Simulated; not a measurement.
# Sr3OCo, a composed functional: a self-consistent calculation at fixed positions

Program: an electronic-structure code (development build), plane waves with its own PAW datasets. The cell is a known structure type with other elements put in, at an estimated volume. It was generated, and needn't be a real material.

## Input

Lengths are in Å, energies in eV and positions fractional. Keys for the starting density, mixing and convergence are left out.

```yaml
crystal:
  lattice:
    - [4.872029, 0.0, 0.0]
    - [0.0, 4.872029, 0.0]
    - [0.0, 0.0, 4.872029]
  atoms:
    - { symbol: Sr, position: [0.0, 0.5, 0.5] }
    - { symbol: Sr, position: [0.5, 0.0, 0.5] }
    - { symbol: Sr, position: [0.5, 0.5, 0.0] }
    - { symbol: O, position: [0.5, 0.5, 0.5] }
    - { symbol: Co, position: [0.0, 0.0, 0.0], spin: 3.0 }
kpoints:
  mp_grid: { grid: [4, 4, 4], shift: [0, 0, 0] }
magnetization:
  spin_polarized: true
scf:
  occupations: { method: methfessel_paxton, width: 0.0165 }
hamiltonian:
  pseudopotentials: { kind: paw }
  xc: { exchange: pbesol, correlation: pbesol, exx: { coeff: 0.372 } }
basis:
  ecutwfc: 420
```

## Result

- Free energy: -16223.2496 eV per cell, -3244.6499 eV per atom (its zero depends on the PAW datasets)
- Energy extrapolated to zero smearing: -16223.2496 eV per cell
- Valence electrons: 53
- k-points at the start of the run: 10
- Spin: collinear
- Total spin moment of the cell: about 0.5 μB

Electrons near each atom are the smooth valence density's integral over a sphere (radii in Å: Sr 1.40, O 0.95, Co 1.39). The spheres may overlap, only waves up to 11 Å⁻¹ are summed, and the values aren't ionic charges. The spin moments are the program's own, from other spheres that don't overlap.

| Atom | Electrons | Spin moment, μB |
|---|---|---|
| Sr 1 | 8.16 | -0.06 |
| Sr 2 | 8.16 | -0.06 |
| Sr 3 | 8.16 | -0.06 |
| O 4 | 5.77 | -0.01 |
| Co 5 | 16.09 | 1.84 |

Long-wave Fourier components of the smooth valence density, as its integral over the cell times exp(-iG·r), in electrons:

| h k l | d, Å | Re | Im |
|---|---|---|---|
| 0 0 1 | 4.872 | 2.57 | 0.00 |
| 0 1 0 | 4.872 | 2.57 | 0.00 |
| 1 0 0 | 4.872 | 2.57 | 0.00 |
| 0 1 1 | 3.445 | 13.0 | 0.00 |
| 0 1 -1 | 3.445 | 13.0 | 0.00 |
| 1 0 1 | 3.445 | 13.0 | 0.00 |
| 1 0 -1 | 3.445 | 13.0 | 0.00 |
| 1 1 0 | 3.445 | 13.0 | 0.00 |
| 1 -1 0 | 3.445 | 13.0 | 0.00 |
| 1 1 1 | 2.813 | 20.4 | 0.00 |
| 1 1 -1 | 2.813 | 20.4 | 0.00 |
| 1 -1 1 | 2.813 | 20.4 | 0.00 |
| 1 -1 -1 | 2.813 | 20.4 | 0.00 |
| 0 0 2 | 2.436 | 25.6 | 0.00 |

This state isn't known to be the ground state.
